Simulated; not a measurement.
# SmCl2, PBEsol +U with spin-orbit coupling: a self-consistent calculation at fixed positions

Program: an electronic-structure code (development build), plane waves with its own PAW datasets. The cell is a known structure type with other elements put in, at an estimated volume. It was generated, and needn't be a real material.

## Input

Lengths are in Å, energies in eV and positions fractional. Keys for the starting density, mixing and convergence are left out.

```yaml
crystal:
  lattice:
    - [0.0, 3.41117159, 3.41117159]
    - [3.41117159, 0.0, 3.41117159]
    - [3.41117159, 3.41117159, 0.0]
  atoms:
    - { symbol: Sm, position: [0.0, 0.0, 0.0] }
    - { symbol: Cl, position: [0.25, 0.25, 0.25] }
    - { symbol: Cl, position: [0.75, 0.75, 0.75] }
kpoints:
  mp_grid: { grid: [5, 5, 5], shift: [0.0, 0.0, 0.0] }
magnetization:
  noncollinear: true
  spin_orbit: true
scf:
  occupations: { method: gaussian, width: 0.0115 }
hamiltonian:
  pseudopotentials: { kind: paw_fr }
  xc: pbesol
  hubbard:
    projectors: all-electron-ortho-atomic
    sites: [{ species: Sm, l: f, u_eff: 4.02 }]
basis:
  ecutwfc: 420
```

## Result

- Free energy: -10277.2510 eV per cell, -3425.7503 eV per atom (its zero depends on the PAW datasets)
- Energy extrapolated to zero smearing: -10277.2510 eV per cell
- Valence electrons: 30
- k-points at the start of the run: 10
- Spin: spinor wavefunctions, with every site's spin moment under 0.01 μB

Electrons near each atom are the smooth valence density's integral over a sphere (radii in Å: Sm 1.40, Cl 1.28). The spheres may overlap, only waves up to 11 Å⁻¹ are summed, and the values aren't ionic charges.

| Atom | Electrons |
|---|---|
| Sm 1 | 13.76 |
| Cl 2 | 6.25 |
| Cl 3 | 6.25 |

Eigenvalues of the Hubbard occupation matrices (spin and orbital together):

- Sm 1 4f: 0.00 0.00 0.00 0.00 0.00 0.00 0.01 0.01 0.99 0.99 0.99 0.99 0.99 0.99

Long-wave Fourier components of the smooth valence density, as the integral over the cell of the density times exp(-iG·r), in electrons:

| h k l | d, Å | Re | Im |
|---|---|---|---|
| 1 1 1 | 3.939 | 10.9 | 0.00 |
| 0 1 0 | 3.939 | 10.9 | 0.00 |
| 1 0 0 | 3.939 | 10.9 | 0.00 |
| 0 0 1 | 3.939 | 10.9 | 0.00 |
| 0 1 1 | 3.411 | 1.54 | 0.00 |
| 1 0 1 | 3.411 | 1.54 | 0.00 |
| 1 1 0 | 3.411 | 1.54 | 0.00 |
| 0 1 -1 | 2.412 | 11.8 | 0.00 |
| 1 0 -1 | 2.412 | 11.8 | 0.00 |
| 1 1 2 | 2.412 | 11.8 | 0.00 |
| 1 2 1 | 2.412 | 11.8 | 0.00 |
| 1 -1 0 | 2.412 | 11.8 | 0.00 |
| 2 1 1 | 2.412 | 11.8 | 0.00 |
| 0 1 2 | 2.057 | 5.54 | 0.00 |

A later search on this cell and these settings reached a lower state, so the state above isn't the ground state. An open f shell has many self-consistent states, and a run often ends in a higher one.
